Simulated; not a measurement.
# Bi2Au2Sr2, PBE: a self-consistent calculation at fixed positions

Program: an electronic-structure code (development build), plane waves with its own PAW datasets. The cell is a known structure type with other elements put in, at an estimated volume. It was generated, and needn't be a real material.

## Input

Lengths are in Å, energies in eV and positions fractional. Keys for the starting density, mixing and convergence are left out.

```yaml
crystal:
  lattice:
    - [2.394663, 4.147677, 0.0]
    - [-2.394663, 4.147677, 0.0]
    - [0.0, 0.0, 9.058157]
  atoms:
    - { symbol: Bi, position: [0.3333, 0.3334, 0.75] }
    - { symbol: Bi, position: [0.6666, 0.6667, 0.25] }
    - { symbol: Au, position: [0.0, 0.0, 0.0] }
    - { symbol: Au, position: [0.0, 0.0, 0.5] }
    - { symbol: Sr, position: [0.3333, 0.3334, 0.25] }
    - { symbol: Sr, position: [0.6666, 0.6667, 0.75] }
kpoints:
  mp_grid: { grid: [4, 4, 2], shift: [0.0, 0.0, 0.0] }
magnetization:
  spin_polarized: false
scf:
  occupations: { method: fermi_dirac }
  lower_state_search: "off"
hamiltonian:
  pseudopotentials: { kind: paw }
  xc: pbe
basis:
  ecutwfc: 420
```

## Result

- Free energy: -58178.0214 eV per cell, -9696.3369 eV per atom (its zero depends on the PAW datasets)
- Energy extrapolated to zero smearing: -58177.9686 eV per cell
- Valence electrons: 88
- k-points at the start of the run: 14
- Spin: not polarised

Electrons near each atom are the smooth valence density's integral over a sphere (radii in Å: Bi 1.40, Au 1.40, Sr 1.40). The spheres may overlap, only waves up to 11 Å⁻¹ are summed, and the values aren't ionic charges.

| Atom | Electrons |
|---|---|
| Bi 1 | 13.03 |
| Bi 2 | 13.03 |
| Au 3 | 17.65 |
| Au 4 | 17.65 |
| Sr 5 | 8.29 |
| Sr 6 | 8.29 |

Long-wave Fourier components of the smooth valence density, as its integral over the cell times exp(-iG·r), in electrons:

| h k l | d, Å | Re | Im |
|---|---|---|---|
| 0 0 2 | 4.529 | -5.20 | 0.00 |
| 0 1 0 | 4.148 | 12.6 | 0.01 |
| 1 0 0 | 4.148 | 12.6 | -0.01 |
| 1 1 0 | 4.148 | 12.6 | 0.00 |
| 0 1 1 | 3.771 | 6.86 | 0.00 |
| 0 1 -1 | 3.771 | -6.86 | 0.00 |
| 1 0 1 | 3.771 | 6.86 | 0.00 |
| 1 0 -1 | 3.771 | -6.86 | 0.00 |
| 1 1 1 | 3.771 | -6.86 | 0.00 |
| 1 1 -1 | 3.771 | 6.86 | 0.00 |
| 0 1 2 | 3.059 | 36.6 | 0.00 |
| 0 1 -2 | 3.059 | 36.6 | 0.00 |
| 1 0 2 | 3.059 | 36.6 | 0.00 |
| 1 0 -2 | 3.059 | 36.6 | 0.00 |

This state isn't known to be the ground state.
